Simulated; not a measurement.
# CoCl2, PBE: a self-consistent calculation at fixed positions

Program: an electronic-structure code (development build), plane waves with its own PAW datasets. The cell is strained, with displaced atoms. It was generated, and needn't be a real material.

## Input

Lengths are in Å, energies in eV and positions fractional. Keys for the starting density, mixing and convergence are left out.

```yaml
crystal:
  lattice:
    - [1.775062, 3.010521, -0.057664]
    - [-1.807156, 3.029051, -0.010957]
    - [-1.87303, 0.950907, 5.795049]
  atoms:
    - { symbol: Co, position: [0.017182, 0.04737, 0.945466], spin: 3, spin_axis: [0.06382, 0.77461, -0.62921] }
    - { symbol: Cl, position: [0.257352, 0.559571, 0.732069] }
    - { symbol: Cl, position: [0.824484, 0.539357, 0.231691] }
kpoints:
  mp_grid: { grid: [6, 6, 3], shift: [0.0, 0.0, 0.0] }
magnetization:
  noncollinear: true
  spin_orbit: false
scf:
  occupations: { method: fermi_dirac }
hamiltonian:
  pseudopotentials: { kind: paw }
  xc: pbe
basis:
  ecutwfc: 420
```

## Result

- Free energy: -7286.6033 eV per cell, -2428.8678 eV per atom (its zero depends on the PAW datasets)
- Energy extrapolated to zero smearing: -7286.5739 eV per cell
- Valence electrons: 31
- k-points at the start of the run: 56
- Spin: spinor wavefunctions
- Total spin moment of the cell: about (0.2, 2.3, -1.9) μB

Electrons near each atom are the smooth valence density's integral over a sphere (radii in Å: Co 1.39, Cl 1.28). The spheres may overlap, only waves up to 11 Å⁻¹ are summed, and the values aren't ionic charges. The spin moments are the program's own, under a smooth weight round each atom that overlaps its neighbours', so an atom can show some of a neighbour's spin and they needn't add up to the total.

| Atom | Electrons | Spin moment (x, y, z), μB |
|---|---|---|
| Co 1 | 16.10 | 0.15, 1.88, -1.53 |
| Cl 2 | 6.27 | 0.01, 0.16, -0.13 |
| Cl 3 | 6.16 | 0.01, 0.14, -0.12 |

Long-wave Fourier components of the smooth valence density, as its integral over the cell times exp(-iG·r), in electrons:

| h k l | d, Å | Re | Im |
|---|---|---|---|
| 0 0 1 | 5.780 | 14.4 | 5.07 |
| 0 1 1 | 3.053 | 12.0 | 0.66 |
| 1 0 0 | 3.001 | 13.7 | -1.70 |
| 1 1 0 | 2.986 | 10.5 | -4.33 |
| 1 0 -1 | 2.922 | 4.93 | -2.97 |
| 0 1 0 | 2.905 | 5.36 | -1.54 |
| 0 0 2 | 2.890 | 3.02 | 6.30 |
| 1 1 1 | 2.831 | 6.37 | 2.05 |
| 0 1 2 | 2.532 | 15.7 | 3.88 |
| 1 1 -1 | 2.505 | 12.2 | -10.9 |
| 1 0 1 | 2.464 | 15.6 | 1.93 |
| 1 0 -2 | 2.337 | 6.67 | -7.23 |
| 0 1 -1 | 2.296 | 8.73 | -6.45 |
| 1 1 2 | 2.252 | 10.6 | 2.77 |

This state isn't known to be the ground state.
